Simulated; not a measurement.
# Lu2Si2O7, PBE: a self-consistent calculation at fixed positions

Program: an electronic-structure code (development build), plane waves with its own PAW datasets. The cell is a known structure type with other elements put in, then strained and with its atoms displaced. It was generated, and needn't be a real material.

## Input

Lengths are in Å, energies in eV and positions fractional. Keys for the starting density, mixing and convergence are left out.

```yaml
crystal:
  lattice:
    - [3.505144, 4.558712, 0.008279]
    - [3.502028, -4.556324, -0.033248]
    - [1.034104, -0.021169, -4.742482]
  atoms:
    - { symbol: Lu, position: [0.308041, 0.686626, 0.999832] }
    - { symbol: Lu, position: [0.689007, 0.309111, 0.998472] }
    - { symbol: Si, position: [0.220193, 0.226074, 0.591347] }
    - { symbol: Si, position: [0.78871, 0.79153, 0.409605] }
    - { symbol: O, position: [0.997763, 0.000865, 0.485061] }
    - { symbol: O, position: [0.383672, 0.388591, 0.290463] }
    - { symbol: O, position: [0.617713, 0.614337, 0.708764] }
    - { symbol: O, position: [0.37885, 0.078575, 0.783314] }
    - { symbol: O, position: [0.923332, 0.619583, 0.218202] }
    - { symbol: O, position: [0.611785, 0.915373, 0.203289] }
    - { symbol: O, position: [0.074916, 0.375907, 0.793125] }
kpoints:
  mp_grid: { grid: [4, 4, 4], shift: [0.5, 0.0, 0.0] }
magnetization:
  spin_polarized: false
scf:
  occupations: { method: fermi_dirac }
  lower_state_search: "off"
hamiltonian:
  pseudopotentials: { kind: paw }
  xc: pbe
basis:
  ecutwfc: 420
```

## Result

- Free energy: -34725.7664 eV per cell, -3156.8879 eV per atom (its zero depends on the PAW datasets)
- Energy extrapolated to zero smearing: -34725.7664 eV per cell
- Valence electrons: 100
- k-points at the start of the run: 32
- Spin: not polarised

Electrons near each atom are the smooth valence density's integral over a sphere (radii in Å: Lu 1.40, Si 1.40, O 0.95). The spheres may overlap, only waves up to 11 Å⁻¹ are summed, and the values aren't ionic charges.

| Atom | Electrons |
|---|---|
| Lu 1 | 22.90 |
| Lu 2 | 22.87 |
| Si 3 | 6.23 |
| Si 4 | 6.48 |
| O 5 | 5.92 |
| O 6 | 5.84 |
| O 7 | 5.82 |
| O 8 | 5.80 |
| O 9 | 5.78 |
| O 10 | 5.78 |
| O 11 | 5.81 |

Long-wave Fourier components of the smooth valence density, as the integral over the cell of the density times exp(-iG·r), in electrons:

| h k l | d, Å | Re | Im |
|---|---|---|---|
| 1 0 0 | 5.478 | -15.9 | -0.23 |
| 0 1 0 | 5.465 | -16.5 | -0.11 |
| 0 0 1 | 4.739 | 35.2 | -0.29 |
| 1 -1 0 | 4.557 | -16.4 | 0.37 |
| 0 1 1 | 3.945 | -10.6 | -0.44 |
| 1 0 1 | 3.925 | -11.6 | -0.68 |
| 1 1 0 | 3.421 | 21.5 | 0.41 |
| 1 0 -1 | 3.319 | -21.7 | 0.33 |
| 0 1 -1 | 3.300 | -22.7 | 0.01 |
| 1 -1 -1 | 3.300 | -37.1 | 1.07 |
| 1 -1 1 | 3.270 | -36.3 | 0.23 |
| 1 1 1 | 3.111 | 41.2 | 0.18 |
| 2 -1 0 | 2.779 | 26.0 | 0.17 |
| 1 -2 0 | 2.774 | 25.7 | -0.42 |

This state isn't known to be the ground state.
